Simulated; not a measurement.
# Re4Ti3, a composed functional: a self-consistent calculation at fixed positions

Program: an electronic-structure code (development build), plane waves with its own PAW datasets. The cell is a crystal's, with a point defect. It was generated, and needn't be a real material.

## Input

Lengths are in Å, energies in eV and positions fractional. Keys for the starting density, mixing and convergence are left out.

```yaml
crystal:
  lattice:
    - [6.033754, 3.097758, 0.040302]
    - [-0.005314, 6.206143, -0.020356]
    - [0.02524, -0.010178, 3.025033]
  atoms:
    - { symbol: Re, position: [0.000948, 0.992315, 0.992631] }
    - { symbol: Re, position: [0.008214, 0.500031, 0.007908] }
    - { symbol: Re, position: [0.497693, 0.235465, 0.002607] }
    - { symbol: Re, position: [0.498926, 0.750741, 0.013152] }
    - { symbol: Ti, position: [0.248654, 0.125353, 0.492575] }
    - { symbol: Ti, position: [0.24254, 0.617809, 0.503605] }
    - { symbol: Ti, position: [0.744618, 0.886889, 0.483008] }
kpoints:
  mp_grid: { grid: [3, 3, 6], shift: [0.5, 0.0, 0.5] }
magnetization:
  spin_polarized: false
scf:
  occupations: { method: fermi_dirac }
  lower_state_search: "off"
hamiltonian:
  pseudopotentials: { kind: paw }
  xc: { exchange: { slater: 0.36, pbe: 0.64 }, correlation: lda }
basis:
  ecutwfc: 420
```

## Result

- Free energy: -50808.2475 eV per cell, -7258.3211 eV per atom (its zero depends on the PAW datasets)
- Energy extrapolated to zero smearing: -50808.1367 eV per cell
- Valence electrons: 96
- k-points at the start of the run: 27
- Spin: not polarised

Electrons near each atom are the smooth valence density's integral over a sphere (radii in Å: Re 1.40, Ti 1.40). The spheres may overlap, only waves up to 11 Å⁻¹ are summed, and the values aren't ionic charges.

| Atom | Electrons |
|---|---|
| Re 1 | 13.77 |
| Re 2 | 13.80 |
| Re 3 | 13.84 |
| Re 4 | 13.70 |
| Ti 5 | 11.62 |
| Ti 6 | 11.61 |
| Ti 7 | 11.62 |

Long-wave Fourier components of the smooth valence density, as its integral over the cell times exp(-iG·r), in electrons:

| h k l | d, Å | Re | Im |
|---|---|---|---|
| 1 0 0 | 6.036 | 0.21 | -11.5 |
| 0 1 0 | 5.523 | 8.57 | 6.95 |
| 1 1 0 | 5.516 | -8.84 | 9.19 |
| 1 -1 0 | 3.379 | 4.17 | 6.26 |
| 2 1 0 | 3.374 | -3.92 | -3.43 |
| 1 2 0 | 3.103 | 11.3 | 1.80 |
| 0 0 1 | 3.025 | 11.1 | -1.84 |
| 2 0 0 | 3.018 | 11.0 | -1.95 |
| 0 2 0 | 2.761 | 1.72 | -7.35 |
| 2 2 0 | 2.758 | -1.81 | 4.88 |
| 1 0 1 | 2.722 | 0.40 | 6.82 |
| 1 0 -1 | 2.686 | -0.66 | 5.26 |
| 0 1 -1 | 2.668 | -4.60 | -3.44 |
| 1 1 1 | 2.654 | 3.75 | -2.95 |

This state isn't known to be the ground state.
